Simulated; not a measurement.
# P8Na6, a composed functional: a self-consistent calculation at fixed positions

Program: an electronic-structure code (development build), plane waves with its own PAW datasets. The cell is a known structure type with other elements put in, at an estimated volume. It was generated, and needn't be a real material.

## Input

Lengths are in Å, energies in eV and positions fractional. Keys for the starting density, mixing and convergence are left out.

```yaml
crystal:
  lattice:
    - [-4.02037, 4.02037, 4.02037]
    - [4.02037, -4.02037, 4.02037]
    - [4.02037, 4.02037, -4.02037]
  atoms:
    - { symbol: P, position: [0.166, 0.166, 0.166] }
    - { symbol: P, position: [0.834, 0.5, 0.0] }
    - { symbol: P, position: [0.5, 0.0, 0.334] }
    - { symbol: P, position: [0.0, 0.834, 0.5] }
    - { symbol: P, position: [0.334, 0.5, 0.0] }
    - { symbol: P, position: [0.666, 0.666, 0.666] }
    - { symbol: P, position: [0.0, 0.334, 0.5] }
    - { symbol: P, position: [0.5, 0.0, 0.834] }
    - { symbol: Na, position: [0.25, 0.625, 0.375] }
    - { symbol: Na, position: [0.375, 0.25, 0.625] }
    - { symbol: Na, position: [0.75, 0.875, 0.125] }
    - { symbol: Na, position: [0.125, 0.75, 0.875] }
    - { symbol: Na, position: [0.625, 0.375, 0.25] }
    - { symbol: Na, position: [0.875, 0.125, 0.75] }
kpoints:
  mp_grid: { grid: [3, 3, 3], shift: [0.0, 0.0, 0.0] }
magnetization:
  spin_polarized: false
scf:
  occupations: { method: cold, width: 0.1208 }
  lower_state_search: "off"
hamiltonian:
  pseudopotentials: { kind: paw }
  xc: { exchange: b88, correlation: pbe }
basis:
  ecutwfc: 420
```

## Result

- Free energy: -14994.7501 eV per cell, -1071.0536 eV per atom (its zero depends on the PAW datasets)
- Energy extrapolated to zero smearing: -14994.7497 eV per cell
- Valence electrons: 94
- k-points at the start of the run: 4
- Spin: not polarised

Electrons near each atom are the smooth valence density's integral over a sphere (radii in Å: P 1.39, Na 1.40). The spheres may overlap, only waves up to 11 Å⁻¹ are summed, and the values aren't ionic charges.

| Atom | Electrons |
|---|---|
| P 1 | 4.09 |
| P 2 | 4.09 |
| P 3 | 4.09 |
| P 4 | 4.09 |
| P 5 | 4.09 |
| P 6 | 4.09 |
| P 7 | 4.09 |
| P 8 | 4.09 |
| Na 9 | 8.53 |
| Na 10 | 8.53 |
| Na 11 | 8.53 |
| Na 12 | 8.53 |
| Na 13 | 8.53 |
| Na 14 | 8.53 |

Long-wave Fourier components of the smooth valence density, as its integral over the cell times exp(-iG·r), in electrons:

| h k l | d, Å | Re | Im |
|---|---|---|---|
| 2 -1 -1 | 3.283 | -7.57 | 16.0 |
| 0 1 1 | 3.283 | 7.57 | 16.0 |
| 0 1 -2 | 3.283 | 7.57 | 16.0 |
| 0 2 -1 | 3.283 | -7.57 | 16.0 |
| 1 0 1 | 3.283 | 7.57 | 16.0 |
| 1 0 -2 | 3.283 | -7.57 | -16.0 |
| 1 1 0 | 3.283 | 7.57 | 16.0 |
| 1 1 -2 | 3.283 | -7.57 | -16.0 |
| 1 -2 0 | 3.283 | 7.57 | 16.0 |
| 1 -2 1 | 3.283 | -7.57 | -16.0 |
| 2 0 -1 | 3.283 | 7.57 | -16.0 |
| 2 -1 0 | 3.283 | -7.57 | 16.0 |
| 0 0 2 | 2.843 | -9.79 | 0.00 |
| 0 2 0 | 2.843 | -9.79 | 0.00 |

This state isn't known to be the ground state.
